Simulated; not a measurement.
# La2O2I2, a composed functional: a self-consistent calculation at fixed positions

Program: an electronic-structure code (development build), plane waves with its own PAW datasets. The cell is disordered. It was generated, and needn't be a real material.

## Input

Lengths are in Å, energies in eV and positions fractional. Keys for the starting density, mixing and convergence are left out.

```yaml
crystal:
  lattice:
    - [5.929791, 0.007322, -0.158586]
    - [0.709275, 4.622096, -0.785796]
    - [0.424003, -0.370908, 6.575458]
  atoms:
    - { symbol: La, position: [0.929343, 0.651677, 0.72456] }
    - { symbol: La, position: [0.117207, 0.980465, 0.267421] }
    - { symbol: O, position: [0.487037, 0.054695, 0.657916] }
    - { symbol: O, position: [0.232564, 0.380649, 0.005125] }
    - { symbol: I, position: [0.462005, 0.469928, 0.473165] }
    - { symbol: I, position: [0.657193, 0.295391, 0.035249] }
kpoints:
  mp_grid: { grid: [3, 4, 3], shift: [0.5, 0.0, 0.5] }
magnetization:
  spin_polarized: false
scf:
  occupations: { method: fermi_dirac, width: 0.0794 }
  lower_state_search: "off"
hamiltonian:
  pseudopotentials: { kind: paw }
  xc: { exchange: r2scan, correlation: pbesol }
basis:
  ecutwfc: 500
```

## Result

- Free energy: -28762.4051 eV per cell, -4793.7342 eV per atom (its zero depends on the PAW datasets)
- Energy extrapolated to zero smearing: -28762.3306 eV per cell
- Valence electrons: 68
- k-points at the start of the run: 19
- Spin: not polarised

Electrons near each atom are the smooth valence density's integral over a sphere (radii in Å: La 1.40, O 0.95, I 1.40). The spheres may overlap, only waves up to 11 Å⁻¹ are summed, and the values aren't ionic charges.

| Atom | Electrons |
|---|---|
| La 1 | 8.06 |
| La 2 | 8.04 |
| O 3 | 5.40 |
| O 4 | 5.45 |
| I 5 | 15.10 |
| I 6 | 15.07 |

Long-wave Fourier components of the smooth valence density, as the integral over the cell of the density times exp(-iG·r), in electrons:

| h k l | d, Å | Re | Im |
|---|---|---|---|
| 0 0 1 | 6.435 | 0.30 | -1.10 |
| 1 0 0 | 5.845 | -14.3 | 0.57 |
| 0 1 0 | 4.571 | -13.0 | -14.8 |
| 1 0 1 | 4.492 | 2.81 | 8.88 |
| 0 1 -1 | 4.184 | 7.93 | -11.0 |
| 1 0 -1 | 4.178 | 12.3 | 8.32 |
| 1 1 0 | 3.933 | 13.5 | 12.9 |
| 1 1 -1 | 3.586 | 4.33 | 17.8 |
| 0 1 1 | 3.392 | -3.19 | -12.4 |
| 1 -1 0 | 3.340 | 4.45 | -13.7 |
| 1 -1 1 | 3.244 | -11.4 | -10.1 |
| 0 0 2 | 3.217 | 14.1 | -6.10 |
| 1 1 1 | 3.165 | -4.53 | -13.7 |
| 0 1 -2 | 2.953 | -14.2 | -12.1 |

This state isn't known to be the ground state.
